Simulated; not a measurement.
# S8Cr4FeK, PBE: a self-consistent calculation at fixed positions

Program: an electronic-structure code (development build), plane waves with its own PAW datasets. The cell is a crystal's, with a point defect. It was generated, and needn't be a real material.

## Input

Lengths are in Å, energies in eV and positions fractional. Keys for the starting density, mixing and convergence are left out.

```yaml
crystal:
  lattice:
    - [0.033306, 3.510395, 0.015134]
    - [9.13347, -1.669213, 0.010267]
    - [2.271484, -0.014963, -8.421834]
  atoms:
    - { symbol: S, position: [0.01275, 0.14589, 0.197982] }
    - { symbol: S, position: [0.870496, 0.806869, 0.830739] }
    - { symbol: S, position: [0.244779, 0.46789, 0.855409] }
    - { symbol: S, position: [0.732547, 0.493627, 0.172389] }
    - { symbol: Cr, position: [0.055987, 0.996466, 0.977716] }
    - { symbol: Cr, position: [0.305812, 0.671168, 0.954389] }
    - { symbol: Fe, position: [0.722796, 0.325024, 0.968621] }
    - { symbol: Cr, position: [0.273227, 0.59064, 0.384531] }
    - { symbol: Cr, position: [0.700567, 0.452327, 0.667104] }
    - { symbol: S, position: [0.516418, 0.137883, 0.840383] }
    - { symbol: S, position: [0.364045, 0.86064, 0.150227] }
    - { symbol: S, position: [0.21876, 0.338879, 0.499632] }
    - { symbol: S, position: [0.759738, 0.647469, 0.494217] }
    - { symbol: K, position: [0.448203, 0.993626, 0.49033] }
kpoints:
  mp_grid: { grid: [5, 2, 2], shift: [0.5, 0.5, 0.0] }
magnetization:
  spin_polarized: false
scf:
  occupations: { method: fermi_dirac }
  lower_state_search: "off"
hamiltonian:
  pseudopotentials: { kind: paw }
  xc: pbe
basis:
  ecutwfc: 420
```

## Result

- Free energy: -26748.4293 eV per cell, -1910.6021 eV per atom (its zero depends on the PAW datasets)
- Energy extrapolated to zero smearing: -26748.1086 eV per cell
- Valence electrons: 129
- k-points at the start of the run: 10
- Spin: not polarised

Electrons near each atom are the smooth valence density's integral over a sphere (radii in Å: S 1.32, Cr 1.40, Fe 1.40, K 1.40). The spheres may overlap, only waves up to 11 Å⁻¹ are summed, and the values aren't ionic charges.

| Atom | Electrons |
|---|---|
| S 1 | 5.10 |
| S 2 | 5.46 |
| S 3 | 5.66 |
| S 4 | 5.09 |
| Cr 5 | 13.73 |
| Cr 6 | 13.45 |
| Fe 7 | 15.77 |
| Cr 8 | 13.76 |
| Cr 9 | 13.67 |
| S 10 | 5.50 |
| S 11 | 5.33 |
| S 12 | 5.22 |
| S 13 | 5.95 |
| K 14 | 7.82 |

Long-wave Fourier components of the smooth valence density, as its integral over the cell times exp(-iG·r), in electrons:

| h k l | d, Å | Re | Im |
|---|---|---|---|
| 0 1 0 | 8.838 | -20.3 | 1.05 |
| 0 0 1 | 8.426 | 21.6 | 9.68 |
| 0 1 1 | 7.081 | 19.0 | -10.5 |
| 0 1 -1 | 5.437 | 5.82 | 0.86 |
| 0 2 0 | 4.419 | 17.1 | -1.16 |
| 0 2 1 | 4.410 | -25.1 | 8.25 |
| 0 1 2 | 4.254 | -3.42 | -1.23 |
| 0 0 2 | 4.213 | 30.8 | 18.0 |
| 0 2 -1 | 3.554 | -0.64 | 6.35 |
| 0 2 2 | 3.541 | 14.1 | -6.86 |
| 0 1 -2 | 3.470 | 13.1 | 3.11 |
| 1 0 0 | 3.456 | -5.31 | -3.10 |
| 1 -1 0 | 3.429 | -11.4 | -6.95 |
| 1 0 1 | 3.246 | -2.99 | -0.08 |

This state isn't known to be the ground state.
